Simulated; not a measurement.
# Cs2H6B6, r2SCAN: a self-consistent calculation at fixed positions

Program: an electronic-structure code (development build), plane waves with its own PAW datasets. The cell is a known structure type with other elements put in, at an estimated volume, with no exact symmetry. It was generated, and needn't be a real material.

## Input

Lengths are in Å, energies in eV and positions fractional. Keys for the starting density, mixing and convergence are left out.

```yaml
crystal:
  lattice:
    - [0.01634403, 4.78270876, 4.63747321]
    - [4.71945791, -0.03513301, 4.68895025]
    - [4.70467504, 4.81940292, -0.02034913]
  atoms:
    - { symbol: Cs, position: [0.252713, 0.245905, 0.253686] }
    - { symbol: Cs, position: [0.74777, 0.746656, 0.750088] }
    - { symbol: H, position: [0.760796, 0.251012, 0.238844] }
    - { symbol: H, position: [0.236482, 0.753244, 0.249687] }
    - { symbol: H, position: [0.247729, 0.757857, 0.75332] }
    - { symbol: H, position: [0.757337, 0.23964, 0.755944] }
    - { symbol: H, position: [0.254261, 0.238766, 0.747958] }
    - { symbol: H, position: [0.754857, 0.760243, 0.249951] }
    - { symbol: B, position: [0.871924, 0.12715, 0.12553] }
    - { symbol: B, position: [0.1315, 0.864458, 0.12152] }
    - { symbol: B, position: [0.132992, 0.873299, 0.870356] }
    - { symbol: B, position: [0.872688, 0.121189, 0.867948] }
    - { symbol: B, position: [0.122044, 0.127025, 0.877056] }
    - { symbol: B, position: [0.873821, 0.87176, 0.135727] }
kpoints:
  mp_grid: { grid: [4, 3, 4], shift: [0.0, 0.0, 0.5] }
magnetization:
  spin_polarized: false
scf:
  occupations: { method: gaussian, width: 0.0324 }
  lower_state_search: "off"
hamiltonian:
  pseudopotentials: { kind: paw }
  xc: r2scan
basis:
  ecutwfc: 500
```

## Result

- Free energy: -12411.0066 eV per cell, -886.5005 eV per atom (its zero depends on the PAW datasets)
- Energy extrapolated to zero smearing: -12411.0066 eV per cell
- Valence electrons: 42
- k-points at the start of the run: 24
- Spin: not polarised

Electrons near each atom are the smooth valence density's integral over a sphere (radii in Å: Cs 1.40, H 0.66, B 1.15). The spheres may overlap, only waves up to 11 Å⁻¹ are summed, and the values aren't ionic charges.

| Atom | Electrons |
|---|---|
| Cs 1 | 6.69 |
| Cs 2 | 6.69 |
| H 3 | 0.85 |
| H 4 | 0.84 |
| H 5 | 0.87 |
| H 6 | 0.87 |
| H 7 | 0.83 |
| H 8 | 0.89 |
| B 9 | 3.81 |
| B 10 | 3.82 |
| B 11 | 3.87 |
| B 12 | 3.72 |
| B 13 | 3.84 |
| B 14 | 3.88 |

Long-wave Fourier components of the smooth valence density, as its integral over the cell times exp(-iG·r), in electrons:

| h k l | d, Å | Re | Im |
|---|---|---|---|
| 0 1 0 | 5.502 | 10.5 | 0.16 |
| 0 0 1 | 5.478 | 10.2 | 0.02 |
| 1 1 1 | 5.448 | 10.9 | 0.12 |
| 1 0 0 | 5.422 | 10.1 | -0.05 |
| 1 0 1 | 4.818 | -0.43 | -0.03 |
| 0 1 1 | 4.704 | -0.39 | 0.09 |
| 1 1 0 | 4.673 | -0.30 | -0.14 |
| 0 1 -1 | 3.380 | 8.96 | 0.07 |
| 1 1 2 | 3.366 | 9.02 | -0.29 |
| 1 -1 0 | 3.365 | 8.85 | -0.18 |
| 2 1 1 | 3.329 | 8.91 | -0.09 |
| 1 2 1 | 3.326 | 8.90 | 0.82 |
| 1 0 -1 | 3.304 | 8.60 | 0.10 |
| 1 -1 1 | 2.905 | 1.37 | 0.00 |

This state isn't known to be the ground state.
